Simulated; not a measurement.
# Co2Cl4O6, r2SCAN: a self-consistent calculation at fixed positions

Program: an electronic-structure code (development build), plane waves with its own PAW datasets. The cell is a known structure type with other elements put in, at an estimated volume. It was generated, and needn't be a real material.

## Input

Lengths are in Å, energies in eV and positions fractional. Keys for the starting density, mixing and convergence are left out.

```yaml
crystal:
  lattice:
    - [10.619645, 0.0, 0.0]
    - [0.0, 4.492454, 0.0]
    - [0.0, 0.0, 3.609675]
  atoms:
    - { symbol: Co, position: [0.25, 0.25, 0.3432] }
    - { symbol: Co, position: [0.75, 0.75, 0.6568] }
    - { symbol: Cl, position: [0.0843, 0.75, 0.8067] }
    - { symbol: Cl, position: [0.4157, 0.75, 0.8067] }
    - { symbol: Cl, position: [0.5843, 0.25, 0.1933] }
    - { symbol: Cl, position: [0.9157, 0.25, 0.1933] }
    - { symbol: O, position: [0.25, 0.75, 0.437] }
    - { symbol: O, position: [0.75, 0.25, 0.563] }
    - { symbol: O, position: [0.09, 0.25, 0.866] }
    - { symbol: O, position: [0.41, 0.25, 0.866] }
    - { symbol: O, position: [0.59, 0.75, 0.134] }
    - { symbol: O, position: [0.91, 0.75, 0.134] }
kpoints:
  mp_grid: { grid: [2, 4, 5], shift: [0.5, 0.5, 0.5] }
magnetization:
  spin_polarized: false
scf:
  occupations: { method: fermi_dirac }
  lower_state_search: "off"
hamiltonian:
  pseudopotentials: { kind: paw }
  xc: r2scan
basis:
  ecutwfc: 500
```

## Result

- Free energy: -17982.0683 eV per cell, -1498.5057 eV per atom (its zero depends on the PAW datasets)
- Energy extrapolated to zero smearing: -17981.8717 eV per cell
- Valence electrons: 98
- k-points at the start of the run: 6
- Spin: not polarised

Electrons near each atom are the smooth valence density's integral over a sphere (radii in Å: Co 1.39, Cl 1.28, O 0.95). The spheres may overlap, only waves up to 11 Å⁻¹ are summed, and the values aren't ionic charges.

| Atom | Electrons |
|---|---|
| Co 1 | 15.70 |
| Co 2 | 15.70 |
| Cl 3 | 5.94 |
| Cl 4 | 5.94 |
| Cl 5 | 5.94 |
| Cl 6 | 5.94 |
| O 7 | 5.36 |
| O 8 | 5.36 |
| O 9 | 5.34 |
| O 10 | 5.34 |
| O 11 | 5.34 |
| O 12 | 5.34 |

Long-wave Fourier components of the smooth valence density, as its integral over the cell times exp(-iG·r), in electrons:

| h k l | d, Å | Re | Im |
|---|---|---|---|
| 2 0 0 | 5.310 | -20.9 | 0.00 |
| 1 1 0 | 4.138 | -19.4 | 0.00 |
| 1 -1 0 | 4.138 | 19.4 | 0.00 |
| 0 0 1 | 3.610 | -5.14 | 0.00 |
| 1 0 1 | 3.418 | -10.8 | 0.00 |
| 1 0 -1 | 3.418 | 10.8 | 0.00 |
| 2 0 1 | 2.985 | 28.4 | 0.00 |
| 2 0 -1 | 2.985 | 28.4 | 0.00 |
| 0 1 1 | 2.814 | -15.8 | 0.00 |
| 0 1 -1 | 2.814 | 15.8 | 0.00 |
| 3 1 0 | 2.780 | 11.3 | 0.00 |
| 3 -1 0 | 2.780 | -11.3 | 0.00 |
| 1 1 1 | 2.720 | 1.95 | 0.00 |
| 1 1 -1 | 2.720 | 1.95 | 0.00 |

This state isn't known to be the ground state.
